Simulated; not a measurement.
# Sr2F2Cl, PBE: a self-consistent calculation at fixed positions

Program: an electronic-structure code (development build), plane waves with its own PAW datasets. The cell is a crystal's, with a point defect. It was generated, and needn't be a real material.

## Input

Lengths are in Å, energies in eV and positions fractional. Keys for the starting density, mixing and convergence are left out.

```yaml
crystal:
  lattice:
    - [3.999262, -0.113814, 0.013964]
    - [-0.113814, 4.095216, -0.08694]
    - [0.023549, -0.146615, 6.720661]
  atoms:
    - { symbol: Sr, position: [0.210766, 0.250092, 0.216991] }
    - { symbol: Sr, position: [0.76106, 0.765407, 0.785846] }
    - { symbol: F, position: [0.791199, 0.248984, 0.999418] }
    - { symbol: F, position: [0.23383, 0.755694, 0.991068] }
    - { symbol: Cl, position: [0.278864, 0.229048, 0.620561] }
kpoints:
  mp_grid: { grid: [5, 5, 3], shift: [0.0, 0.0, 0.0] }
magnetization:
  spin_polarized: false
scf:
  occupations: { method: fermi_dirac }
  lower_state_search: "off"
hamiltonian:
  pseudopotentials: { kind: paw }
  xc: pbe
basis:
  ecutwfc: 420
```

## Result

- Free energy: -9793.8181 eV per cell, -1958.7636 eV per atom (its zero depends on the PAW datasets)
- Energy extrapolated to zero smearing: -9793.7855 eV per cell
- Valence electrons: 41
- k-points at the start of the run: 38
- Spin: not polarised

Electrons near each atom are the smooth valence density's integral over a sphere (radii in Å: Sr 1.40, F 0.96, Cl 1.28). The spheres may overlap, only waves up to 11 Å⁻¹ are summed, and the values aren't ionic charges.

| Atom | Electrons |
|---|---|
| Sr 1 | 8.09 |
| Sr 2 | 8.06 |
| F 3 | 6.74 |
| F 4 | 6.73 |
| Cl 5 | 6.29 |

Long-wave Fourier components of the smooth valence density, as its integral over the cell times exp(-iG·r), in electrons:

| h k l | d, Å | Re | Im |
|---|---|---|---|
| 0 0 1 | 6.716 | 12.5 | 4.53 |
| 0 1 0 | 4.088 | 1.51 | -4.82 |
| 1 0 0 | 3.994 | 3.27 | -4.69 |
| 0 1 -1 | 3.560 | 8.08 | 2.24 |
| 1 0 1 | 3.441 | -4.11 | 1.54 |
| 0 1 1 | 3.427 | -7.88 | 3.96 |
| 1 0 -1 | 3.425 | 10.1 | 4.32 |
| 0 0 2 | 3.358 | 2.37 | -3.11 |
| 1 -1 0 | 2.940 | 1.58 | 0.86 |
| 1 1 0 | 2.780 | -1.08 | -1.16 |
| 1 -1 1 | 2.728 | -9.10 | 3.36 |
| 1 -1 -1 | 2.660 | -11.9 | -0.14 |
| 0 1 -2 | 2.651 | 6.68 | 0.05 |
| 1 1 -1 | 2.592 | 12.0 | 0.52 |

This state isn't known to be the ground state.
